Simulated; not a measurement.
# ZrB, PBE0: a self-consistent calculation at fixed positions

Program: an electronic-structure code (development build), plane waves with its own PAW datasets. The cell matches entry 9008776 of the Crystallography Open Database, at 1.027 times its volume per atom.

## Input

Lengths are in Å, energies in eV and positions fractional. Keys for the starting density, mixing and convergence are left out.

```yaml
crystal:
  lattice:
    - [0.0, 2.345547, 2.345547]
    - [2.345547, 0.0, 2.345547]
    - [2.345547, 2.345547, 0.0]
  atoms:
    - { symbol: Zr, position: [0.0, 0.0, 0.0] }
    - { symbol: B, position: [0.5, 0.5, 0.5] }
kpoints:
  mp_grid: { grid: [4, 4, 4], shift: [0, 0, 0] }
magnetization:
  spin_polarized: false
scf:
  occupations: { method: gaussian, width: 0.0811 }
hamiltonian:
  pseudopotentials: { kind: paw }
  xc: pbe0
basis:
  ecutwfc: 420
```

## Result

The hybrid ran on the mesh above. Its free energy and density were then corrected to a 7×7×7 mesh, by adding the change that a PBE run showed between the two meshes.

- Free energy: -4342.2675 eV per cell, -2171.1337 eV per atom (its zero depends on the PAW datasets)
- Valence electrons: 15
- k-points at the start of the run: 8
- Spin: not polarised

Electrons near each atom are the smooth valence density's integral over a sphere (radii in Å: Zr 1.40, B 1.15). The spheres may overlap, only waves up to 11 Å⁻¹ are summed, and the values aren't ionic charges.

| Atom | Electrons |
|---|---|
| Zr 1 | 10.42 |
| B 2 | 3.01 |

Long-wave Fourier components of the smooth valence density, as its integral over the cell times exp(-iG·r), in electrons:

| h k l | d, Å | Re | Im |
|---|---|---|---|
| 0 0 1 | 2.708 | 4.01 | 0.00 |
| 0 1 0 | 2.708 | 4.01 | 0.00 |
| 1 0 0 | 2.708 | 4.01 | 0.00 |
| 1 1 1 | 2.708 | 4.01 | 0.00 |
| 0 1 1 | 2.345 | 5.02 | 0.00 |
| 1 0 1 | 2.345 | 5.02 | 0.00 |
| 1 1 0 | 2.345 | 5.02 | 0.00 |
| 0 1 -1 | 1.659 | 2.16 | 0.00 |
| 1 0 -1 | 1.659 | 2.16 | 0.00 |
| 1 1 2 | 1.659 | 2.16 | 0.00 |
| 1 -1 0 | 1.659 | 2.16 | 0.00 |
| 1 2 1 | 1.659 | 2.16 | 0.00 |
| 2 1 1 | 1.659 | 2.16 | 0.00 |
| 0 1 2 | 1.414 | 1.14 | 0.00 |

A later search on this cell and these settings reached a state 27 meV per atom lower, so the state above isn't the ground state.
